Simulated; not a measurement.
# Se6Ga4, LDA: a self-consistent calculation at fixed positions

Program: an electronic-structure code (development build), plane waves with its own PAW datasets. The cell is disordered. It was generated, and needn't be a real material.

## Input

Lengths are in Å, energies in eV and positions fractional. Keys for the starting density, mixing and convergence are left out.

```yaml
crystal:
  lattice:
    - [6.437536, -1.21646, 1.455815]
    - [-1.368197, 6.583234, 1.737141]
    - [0.899448, 0.282214, 7.23994]
  atoms:
    - { symbol: Se, position: [0.651751, 0.737866, 0.163444] }
    - { symbol: Se, position: [0.3596, 0.289005, 0.483665] }
    - { symbol: Se, position: [0.623279, 0.005653, 0.773589] }
    - { symbol: Se, position: [0.777359, 0.496285, 0.571325] }
    - { symbol: Ga, position: [0.005684, 0.815226, 0.737261] }
    - { symbol: Ga, position: [0.007294, 0.20324, 0.893768] }
    - { symbol: Ga, position: [0.391895, 0.654504, 0.646502] }
    - { symbol: Ga, position: [0.414404, 0.359037, 0.031507] }
    - { symbol: Se, position: [0.683209, 0.112096, 0.315975] }
    - { symbol: Se, position: [0.239828, 0.854836, 0.215687] }
kpoints:
  mp_grid: { grid: [3, 3, 3], shift: [0.5, 0.0, 0.5] }
magnetization:
  spin_polarized: false
scf:
  occupations: { method: fermi_dirac, width: 0.1257 }
  lower_state_search: "off"
hamiltonian:
  pseudopotentials: { kind: paw }
  xc: lda
basis:
  ecutwfc: 420
```

## Result

- Free energy: -47123.5544 eV per cell, -4712.3554 eV per atom (its zero depends on the PAW datasets)
- Energy extrapolated to zero smearing: -47123.3513 eV per cell
- Valence electrons: 148
- k-points at the start of the run: 14
- Spin: not polarised

Electrons near each atom are the smooth valence density's integral over a sphere (radii in Å: Se 1.40, Ga 1.40). The spheres may overlap, only waves up to 11 Å⁻¹ are summed, and the values aren't ionic charges.

| Atom | Electrons |
|---|---|
| Se 1 | 14.69 |
| Se 2 | 14.74 |
| Se 3 | 14.66 |
| Se 4 | 14.68 |
| Ga 5 | 11.59 |
| Ga 6 | 11.64 |
| Ga 7 | 11.65 |
| Ga 8 | 11.57 |
| Se 9 | 14.66 |
| Se 10 | 14.60 |

Long-wave Fourier components of the smooth valence density, as the integral over the cell of the density times exp(-iG·r), in electrons:

| h k l | d, Å | Re | Im |
|---|---|---|---|
| 0 0 1 | 6.324 | -7.96 | 5.21 |
| 0 1 0 | 6.057 | 9.24 | 1.75 |
| 1 0 0 | 5.731 | -25.5 | 9.22 |
| 1 0 1 | 5.673 | 3.58 | 12.3 |
| 0 1 1 | 5.648 | 15.1 | -2.88 |
| 1 -1 0 | 5.505 | 6.07 | 1.25 |
| 1 -1 1 | 4.282 | 3.53 | 18.7 |
| 1 -1 -1 | 4.033 | 16.6 | 13.6 |
| 1 1 1 | 4.012 | -3.21 | -5.09 |
| 0 1 -1 | 3.696 | 11.6 | 8.21 |
| 1 0 -1 | 3.539 | 9.37 | -17.7 |
| 1 0 2 | 3.498 | -8.42 | 1.62 |
| 1 1 0 | 3.483 | 4.32 | 9.61 |
| 0 1 2 | 3.421 | -3.46 | -13.3 |

This state isn't known to be the ground state.
